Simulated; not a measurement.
# HfEu, r2SCAN: a self-consistent calculation at fixed positions

Program: an electronic-structure code (development build), plane waves with its own PAW datasets. The cell is a known structure type with other elements put in, at an estimated volume. It was generated, and needn't be a real material.

## Input

Lengths are in Å, energies in eV and positions fractional. Keys for the starting density, mixing and convergence are left out.

```yaml
crystal:
  lattice:
    - [3.759071, 0.0, 0.0]
    - [0.0, 3.759071, 0.0]
    - [0.0, 0.0, 3.759071]
  atoms:
    - { symbol: Hf, position: [0.5, 0.5, 0.5] }
    - { symbol: Eu, position: [0.0, 0.0, 0.0] }
kpoints:
  mp_grid: { grid: [5, 5, 5], shift: [0.0, 0.0, 0.0] }
magnetization:
  spin_polarized: false
scf:
  occupations: { method: tetrahedron }
hamiltonian:
  pseudopotentials: { kind: paw }
  xc: r2scan
basis:
  ecutwfc: 500
```

## Result

- Free energy: -24504.8678 eV per cell, -12252.4339 eV per atom (its zero depends on the PAW datasets)
- Valence electrons: 43
- k-points at the start of the run: 63 (the crystal's symmetry wasn't imposed)
- Spin: not polarised

Electrons near each atom are the smooth valence density's integral over a sphere (radii in Å: Hf 1.40, Eu 1.40). The spheres may overlap, only waves up to 11 Å⁻¹ are summed, and the values aren't ionic charges.

| Atom | Electrons |
|---|---|
| Hf 1 | 23.83 |
| Eu 2 | 14.87 |

Long-wave Fourier components of the smooth valence density, as its integral over the cell times exp(-iG·r), in electrons:

| h k l | d, Å | Re | Im |
|---|---|---|---|
| 0 0 1 | 3.759 | -8.27 | 0.00 |
| 0 1 0 | 3.759 | -8.27 | 0.00 |
| 1 0 0 | 3.759 | -8.27 | 0.00 |
| 0 1 1 | 2.658 | 24.3 | 0.00 |
| 0 1 -1 | 2.658 | 24.3 | 0.00 |
| 1 0 1 | 2.658 | 24.3 | 0.00 |
| 1 0 -1 | 2.658 | 24.3 | 0.00 |
| 1 1 0 | 2.658 | 24.3 | 0.00 |
| 1 -1 0 | 2.658 | 24.3 | 0.00 |
| 1 1 1 | 2.170 | -6.57 | 0.00 |
| 1 1 -1 | 2.170 | -6.57 | 0.00 |
| 1 -1 1 | 2.170 | -6.57 | 0.00 |
| 1 -1 -1 | 2.170 | -6.58 | 0.00 |
| 0 0 2 | 1.879 | 16.7 | 0.00 |

This state isn't known to be the ground state.
